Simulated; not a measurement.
# Pd2Tm4As4, PBE: a self-consistent calculation at fixed positions

Program: an electronic-structure code (development build), plane waves with its own PAW datasets. The cell is a known structure type with other elements put in, then strained and with its atoms displaced. It was generated, and needn't be a real material.

## Input

Lengths are in Å, energies in eV and positions fractional. Keys for the starting density, mixing and convergence are left out.

```yaml
crystal:
  lattice:
    - [3.913352, -0.139572, -0.084804]
    - [-2.077549, 3.589982, 0.195813]
    - [-0.285353, 0.596059, 13.95011]
  atoms:
    - { symbol: Pd, position: [0.000698, 0.008502, 0.251457] }
    - { symbol: Pd, position: [0.01605, 0.000791, 0.747033] }
    - { symbol: Tm, position: [0.341494, 0.676122, 0.613601] }
    - { symbol: Tm, position: [0.664145, 0.332545, 0.112291] }
    - { symbol: Tm, position: [0.346186, 0.662987, 0.882355] }
    - { symbol: Tm, position: [0.662486, 0.323132, 0.385025] }
    - { symbol: As, position: [0.998049, 0.006134, 0.002311] }
    - { symbol: As, position: [0.983419, 0.990607, 0.500018] }
    - { symbol: As, position: [0.341712, 0.679074, 0.250814] }
    - { symbol: As, position: [0.666849, 0.339657, 0.748384] }
kpoints:
  mp_grid: { grid: [5, 5, 2], shift: [0.5, 0.0, 0.5] }
magnetization:
  spin_polarized: false
scf:
  occupations: { method: fermi_dirac }
  lower_state_search: "off"
hamiltonian:
  pseudopotentials: { kind: paw }
  xc: pbe
basis:
  ecutwfc: 420
```

## Result

- Free energy: -85023.9759 eV per cell, -8502.3976 eV per atom (its zero depends on the PAW datasets)
- Energy extrapolated to zero smearing: -85023.2294 eV per cell
- Valence electrons: 188
- k-points at the start of the run: 25
- Spin: not polarised

Electrons near each atom are the smooth valence density's integral over a sphere (radii in Å: Pd 1.40, Tm 1.40, As 1.40). The spheres may overlap, only waves up to 11 Å⁻¹ are summed, and the values aren't ionic charges.

| Atom | Electrons |
|---|---|
| Pd 1 | 17.89 |
| Pd 2 | 17.92 |
| Tm 3 | 21.05 |
| Tm 4 | 21.03 |
| Tm 5 | 21.01 |
| Tm 6 | 21.03 |
| As 7 | 14.34 |
| As 8 | 14.36 |
| As 9 | 14.81 |
| As 10 | 14.85 |

Long-wave Fourier components of the smooth valence density, as its integral over the cell times exp(-iG·r), in electrons:

| h k l | d, Å | Re | Im |
|---|---|---|---|
| 0 0 1 | 13.903 | -0.85 | 0.20 |
| 0 0 2 | 6.952 | -21.8 | -0.63 |
| 0 0 3 | 4.634 | 1.42 | -1.34 |
| 1 -1 0 | 3.513 | 4.12 | 1.10 |
| 0 1 0 | 3.504 | 4.96 | -0.18 |
| 0 0 4 | 3.476 | 4.16 | -2.75 |
| 1 -1 -1 | 3.469 | 19.8 | -1.44 |
| 0 1 1 | 3.468 | -22.6 | -3.38 |
| 1 -1 1 | 3.346 | -16.4 | 1.51 |
| 0 1 -1 | 3.332 | 18.7 | 0.17 |
| 1 0 0 | 3.317 | -0.41 | 1.05 |
| 0 1 2 | 3.240 | 3.66 | -1.28 |
| 1 -1 -2 | 3.236 | 4.59 | 0.97 |
| 1 0 1 | 3.232 | 19.4 | -1.07 |

This state isn't known to be the ground state.
